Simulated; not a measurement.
# Sn2H8, a composed functional: a self-consistent calculation at fixed positions

Program: an electronic-structure code (development build), plane waves with its own PAW datasets. The cell is a slab in vacuum. It was generated, and needn't be a real material.

## Input

Lengths are in Å, energies in eV and positions fractional. Keys for the starting density, mixing and convergence are left out.

```yaml
crystal:
  lattice:
    - [4.981373, 0.0, 0.0]
    - [-0.873587, -7.887445, 0.0]
    - [0.0, 0.0, 20.68640429]
  atoms:
    - { symbol: Sn, position: [0.755392, 0.245232, 0.41327066] }
    - { symbol: Sn, position: [0.498915, 0.664915, 0.54115151] }
    - { symbol: H, position: [0.613542, 0.154047, 0.47299357] }
    - { symbol: H, position: [0.079204, 0.290466, 0.42639] }
    - { symbol: H, position: [0.687814, 0.745816, 0.46761719] }
    - { symbol: H, position: [0.149473, 0.614433, 0.51920432] }
    - { symbol: H, position: [0.977213, 0.312561, 0.5891021] }
    - { symbol: H, position: [0.089665, 0.965126, 0.53042489] }
    - { symbol: H, position: [0.591879, 0.45619, 0.56361468] }
    - { symbol: H, position: [0.171602, 0.92587, 0.4108979] }
kpoints:
  mp_grid: { grid: [4, 3, 1], shift: [0.5, 0.5, 0.0] }
magnetization:
  spin_polarized: false
scf:
  occupations: { method: cold, width: 0.0168 }
  lower_state_search: "off"
hamiltonian:
  pseudopotentials: { kind: paw }
  xc: { exchange: { b88: 0.34, rpw86: 0.66 }, correlation: lyp }
efield:
  axis: 3
  dipole_correction: true
basis:
  ecutwfc: 420
```

## Result

- Free energy: -12235.6839 eV per cell, -1223.5684 eV per atom (its zero depends on the PAW datasets)
- Energy extrapolated to zero smearing: -12235.6839 eV per cell
- Valence electrons: 36
- k-points at the start of the run: 6
- Spin: not polarised

Electrons near each atom are the smooth valence density's integral over a sphere (radii in Å: Sn 1.40, H 0.66). The spheres may overlap, only waves up to 11 Å⁻¹ are summed, and the values aren't ionic charges.

| Atom | Electrons |
|---|---|
| Sn 1 | 12.37 |
| Sn 2 | 12.19 |
| H 3 | 0.74 |
| H 4 | 0.70 |
| H 5 | 0.59 |
| H 6 | 0.63 |
| H 7 | 0.45 |
| H 8 | 0.44 |
| H 9 | 0.60 |
| H 10 | 0.46 |

Long-wave Fourier components of the smooth valence density, as its integral over the cell times exp(-iG·r), in electrons:

| h k l | d, Å | Re | Im |
|---|---|---|---|
| 0 0 1 | 20.686 | -32.5 | -3.73 |
| 0 0 2 | 10.343 | 23.3 | 5.35 |
| 0 1 0 | 7.887 | -5.90 | -2.45 |
| 0 1 1 | 7.370 | -3.07 | -1.89 |
| 0 1 -1 | 7.370 | 14.4 | 3.47 |
| 0 0 3 | 6.896 | -11.5 | -3.83 |
| 0 1 2 | 6.272 | 10.0 | 8.24 |
| 0 1 -2 | 6.272 | -20.0 | -1.40 |
| 0 1 3 | 5.191 | -13.5 | -14.3 |
| 0 1 -3 | 5.191 | 21.3 | -2.19 |
| 0 0 4 | 5.172 | 0.75 | -0.34 |
| 1 0 0 | 4.951 | -9.00 | 10.4 |
| 1 0 1 | 4.815 | 14.0 | -11.7 |
| 1 0 -1 | 4.815 | 3.62 | -5.88 |

This state isn't known to be the ground state.
